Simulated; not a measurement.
# Li2Se4Cd, r2SCAN: a self-consistent calculation at fixed positions

Program: an electronic-structure code (development build), plane waves with its own PAW datasets. The cell is a known structure type with other elements put in, then strained and with its atoms displaced. It was generated, and needn't be a real material.

## Input

Lengths are in Å, energies in eV and positions fractional. Keys for the starting density, mixing and convergence are left out.

```yaml
crystal:
  lattice:
    - [-0.001082, 5.078091, -0.00115]
    - [5.079437, -0.001082, 0.002844]
    - [2.536426, 2.539617, -4.911322]
  atoms:
    - { symbol: Li, position: [0.79879, 0.204036, 0.496201] }
    - { symbol: Se, position: [0.409084, 0.450778, 0.699681] }
    - { symbol: Se, position: [0.614835, 0.088158, 0.276355] }
    - { symbol: Se, position: [0.911273, 0.832434, 0.757985] }
    - { symbol: Se, position: [0.152328, 0.648539, 0.257458] }
    - { symbol: Li, position: [0.472972, 0.527208, 0.00079] }
    - { symbol: Cd, position: [0.021351, 0.103182, 0.953729] }
kpoints:
  mp_grid: { grid: [4, 4, 4], shift: [0.0, 0.0, 0.5] }
magnetization:
  spin_polarized: false
scf:
  occupations: { method: cold, width: 0.1174 }
  lower_state_search: "off"
hamiltonian:
  pseudopotentials: { kind: paw }
  xc: r2scan
basis:
  ecutwfc: 500
```

## Result

- Free energy: -30588.6106 eV per cell, -4369.8015 eV per atom (its zero depends on the PAW datasets)
- Energy extrapolated to zero smearing: -30588.6099 eV per cell
- Valence electrons: 90
- k-points at the start of the run: 32
- Spin: not polarised

Electrons near each atom are the smooth valence density's integral over a sphere (radii in Å: Li 1.40, Se 1.40, Cd 1.40). The spheres may overlap, only waves up to 11 Å⁻¹ are summed, and the values aren't ionic charges.

| Atom | Electrons |
|---|---|
| Li 1 | 3.62 |
| Se 2 | 15.34 |
| Se 3 | 15.33 |
| Se 4 | 15.16 |
| Se 5 | 15.03 |
| Li 6 | 3.98 |
| Cd 7 | 19.64 |

Long-wave Fourier components of the smooth valence density, as its integral over the cell times exp(-iG·r), in electrons:

| h k l | d, Å | Re | Im |
|---|---|---|---|
| 0 0 1 | 4.912 | 9.76 | 4.26 |
| 0 1 0 | 4.514 | 8.77 | -0.54 |
| 1 0 1 | 4.512 | 16.1 | 4.42 |
| 1 0 0 | 4.510 | 12.5 | -2.59 |
| 0 1 1 | 4.510 | 11.2 | -9.29 |
| 1 -1 0 | 3.592 | 11.6 | 8.89 |
| 1 1 1 | 3.591 | 13.1 | -5.32 |
| 1 -1 1 | 2.901 | 16.3 | 47.9 |
| 1 1 0 | 2.899 | 19.6 | 29.9 |
| 1 1 2 | 2.898 | 10.6 | -44.2 |
| 1 -1 -1 | 2.898 | 11.0 | -39.1 |
| 0 1 -1 | 2.754 | 10.3 | 0.62 |
| 1 0 2 | 2.753 | 4.48 | 12.0 |
| 1 0 -1 | 2.752 | 15.0 | -8.22 |

This state isn't known to be the ground state.
